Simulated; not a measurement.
# HgY, a composed functional: a self-consistent calculation at fixed positions

Program: an electronic-structure code (development build), plane waves with its own PAW datasets. The cell matches entry 1523310 of the Crystallography Open Database, at 1.037 times its volume per atom.

## Input

Lengths are in Å, energies in eV and positions fractional. Keys for the starting density, mixing and convergence are left out.

```yaml
crystal:
  lattice:
    - [3.727059, 0.0, 0.0]
    - [0.0, 3.727059, 0.0]
    - [0.0, 0.0, 3.727059]
  atoms:
    - { symbol: Hg, position: [0.0, 0.0, 0.0] }
    - { symbol: "Y", position: [0.5, 0.5, 0.5] }
kpoints:
  mp_grid: { grid: [5, 5, 5], shift: [0.0, 0.0, 0.0] }
magnetization:
  spin_polarized: false
scf:
  occupations: { method: gaussian, width: 0.0718 }
  lower_state_search: "off"
hamiltonian:
  pseudopotentials: { kind: paw }
  xc: { exchange: rpw86, correlation: pbe }
basis:
  ecutwfc: 420
```

## Result

- Free energy: -17782.6252 eV per cell, -8891.3126 eV per atom (its zero depends on the PAW datasets)
- Energy extrapolated to zero smearing: -17782.6160 eV per cell
- Valence electrons: 31
- k-points at the start of the run: 10
- Spin: not polarised

Electrons near each atom are the smooth valence density's integral over a sphere (radii in Å: Hg 1.40, Y 1.40). The spheres may overlap, only waves up to 11 Å⁻¹ are summed, and the values aren't ionic charges.

| Atom | Electrons |
|---|---|
| Hg 1 | 18.67 |
| Y 2 | 8.81 |

Long-wave Fourier components of the smooth valence density, as its integral over the cell times exp(-iG·r), in electrons:

| h k l | d, Å | Re | Im |
|---|---|---|---|
| 0 0 1 | 3.727 | 8.12 | 0.00 |
| 0 1 0 | 3.727 | 8.12 | 0.00 |
| 1 0 0 | 3.727 | 8.12 | 0.00 |
| 0 1 1 | 2.635 | 15.5 | 0.00 |
| 0 1 -1 | 2.635 | 15.5 | 0.00 |
| 1 0 1 | 2.635 | 15.5 | 0.00 |
| 1 0 -1 | 2.635 | 15.5 | 0.00 |
| 1 1 0 | 2.635 | 15.5 | 0.00 |
| 1 -1 0 | 2.635 | 15.5 | 0.00 |
| 1 1 1 | 2.152 | 5.23 | 0.00 |
| 1 1 -1 | 2.152 | 5.23 | 0.00 |
| 1 -1 1 | 2.152 | 5.23 | 0.00 |
| 1 -1 -1 | 2.152 | 5.23 | 0.00 |
| 0 0 2 | 1.863 | 9.29 | 0.00 |

This state isn't known to be the ground state.
